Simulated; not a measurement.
# S2CrCu, r2SCAN0: a self-consistent calculation at fixed positions

Program: an electronic-structure code (development build), plane waves with its own PAW datasets. The cell is strained, with displaced atoms. It was generated, and needn't be a real material.

## Input

Lengths are in Å, energies in eV and positions fractional. Keys for the starting density, mixing and convergence are left out.

```yaml
crystal:
  lattice:
    - [1.596843, 2.961891, -0.150043]
    - [-1.8103, 3.08513, -0.118678]
    - [-1.795645, 0.789995, 6.051844]
  atoms:
    - { symbol: S, position: [0.262487, 0.474551, 0.775889] }
    - { symbol: Cr, position: [0.846753, 0.270647, 0.578485], spin: 3.0 }
    - { symbol: S, position: [0.132059, 0.734638, 0.402035] }
    - { symbol: Cu, position: [0.011404, 0.990536, 0.004226], spin: 1.0 }
kpoints:
  mp_grid: { grid: [4, 4, 2], shift: [0, 0, 0] }
magnetization:
  spin_polarized: true
scf:
  occupations: { method: fermi_dirac }
hamiltonian:
  pseudopotentials: { kind: paw }
  xc: r2scan0
basis:
  ecutwfc: 500
```

## Result

The hybrid ran on the mesh above. Its free energy and density were then corrected to a 6×6×3 mesh, by adding the change that an r2SCAN run showed between the two meshes.

- Free energy: -11821.6451 eV per cell, -2955.4113 eV per atom (its zero depends on the PAW datasets)
- Valence electrons: 45
- k-points at the start of the run: 20
- Spin: collinear
- Total spin moment of the cell: about 3.0 μB

Electrons near each atom are the smooth valence density's integral over a sphere (radii in Å: S 1.32, Cr 1.40, Cu 1.40). The spheres may overlap, only waves up to 11 Å⁻¹ are summed, and the values aren't ionic charges. The spin moments are the program's own, from other spheres that don't overlap.

| Atom | Electrons | Spin moment, μB |
|---|---|---|
| S 1 | 5.82 | -0.06 |
| Cr 2 | 14.07 | 2.67 |
| S 3 | 5.79 | -0.13 |
| Cu 4 | 18.53 | 0.01 |

Long-wave Fourier components of the smooth valence density, as the integral over the cell of the density times exp(-iG·r), in electrons:

| h k l | d, Å | Re | Im |
|---|---|---|---|
| 0 0 1 | 6.061 | 3.49 | 7.38 |
| 0 0 2 | 3.031 | 18.2 | -5.25 |
| 1 1 0 | 3.012 | 23.2 | -1.87 |
| 0 1 1 | 3.002 | 21.9 | 3.46 |
| 0 1 0 | 2.920 | 10.5 | -6.22 |
| 1 0 0 | 2.809 | 20.7 | 2.33 |
| 1 0 -1 | 2.790 | 10.6 | -7.45 |
| 1 1 1 | 2.781 | 8.57 | 5.82 |
| 1 1 -1 | 2.621 | 5.39 | 2.31 |
| 0 1 2 | 2.507 | 5.99 | -3.37 |
| 0 1 -1 | 2.370 | 8.86 | 8.58 |
| 1 0 1 | 2.361 | 5.87 | -4.82 |
| 1 0 -2 | 2.327 | 8.87 | 7.10 |
| 1 1 2 | 2.221 | 10.4 | -8.22 |

This state isn't known to be the ground state. The atoms' spin moments are those before the correction to the finer mesh. A hybrid can settle in a wrong state on a partly filled d or f shell, so these values are doubtful.
